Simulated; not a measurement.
# Ga2MnCo, HSE06: a self-consistent calculation at fixed positions

Program: an electronic-structure code (development build), plane waves with its own PAW datasets. The cell is strained, with displaced atoms. It was generated, and needn't be a real material.

## Input

Lengths are in Å, energies in eV and positions fractional. Keys for the starting density, mixing and convergence are left out.

```yaml
crystal:
  lattice:
    - [0.035291, 2.978513, 2.950726]
    - [2.917354, 0.04759, 2.938427]
    - [2.924383, 2.973242, 0.040561]
  atoms:
    - { symbol: Ga, position: [0.291238, 0.246288, 0.240443], spin: 0.0 }
    - { symbol: Ga, position: [0.784348, 0.70401, 0.783557], spin: 0.0 }
    - { symbol: Mn, position: [0.496017, 0.542091, 0.511772], spin: 4.5 }
    - { symbol: Co, position: [0.981241, 0.993491, 0.041822], spin: 3.0 }
kpoints:
  mp_grid: { grid: [5, 5, 5], shift: [0, 0, 0] }
magnetization:
  spin_polarized: true
scf:
  occupations: { method: fermi_dirac }
hamiltonian:
  pseudopotentials: { kind: paw }
  xc: hse06
basis:
  ecutwfc: 420
```

## Result

- Free energy: -16588.8170 eV per cell, -4147.2043 eV per atom (its zero depends on the PAW datasets)
- Energy extrapolated to zero smearing: -16588.8011 eV per cell
- Valence electrons: 58
- k-points at the start of the run: 63
- Spin: collinear
- Total spin moment of the cell: about 5.1 μB

Electrons near each atom are the smooth valence density's integral over a sphere (radii in Å: Ga 1.40, Mn 1.40, Co 1.39). The spheres may overlap, only waves up to 11 Å⁻¹ are summed, and the values aren't ionic charges. The spin moments are the program's own, from other spheres that don't overlap.

| Atom | Electrons | Spin moment, μB |
|---|---|---|
| Ga 1 | 12.54 | -0.06 |
| Ga 2 | 12.52 | -0.06 |
| Mn 3 | 14.67 | 3.67 |
| Co 4 | 17.01 | 1.49 |

Long-wave Fourier components of the smooth valence density, as its integral over the cell times exp(-iG·r), in electrons:

| h k l | d, Å | Re | Im |
|---|---|---|---|
| 1 1 1 | 3.426 | 3.15 | 2.02 |
| 1 0 0 | 3.372 | 1.79 | 1.41 |
| 0 0 1 | 3.364 | 4.49 | -2.88 |
| 0 1 0 | 3.353 | 0.15 | 3.07 |
| 1 0 1 | 2.951 | 5.65 | 3.24 |
| 1 1 0 | 2.924 | 4.61 | 1.00 |
| 0 1 1 | 2.903 | 3.91 | -7.63 |
| 2 1 1 | 2.096 | 30.7 | -7.60 |
| 1 1 2 | 2.085 | 30.3 | -9.78 |
| 1 2 1 | 2.070 | 30.3 | -4.85 |
| 0 1 -1 | 2.059 | 30.2 | 4.61 |
| 1 -1 0 | 2.055 | 30.0 | -2.46 |
| 1 0 -1 | 2.050 | 30.5 | 2.14 |
| 2 1 2 | 1.793 | 3.22 | -0.32 |

This state isn't known to be the ground state.
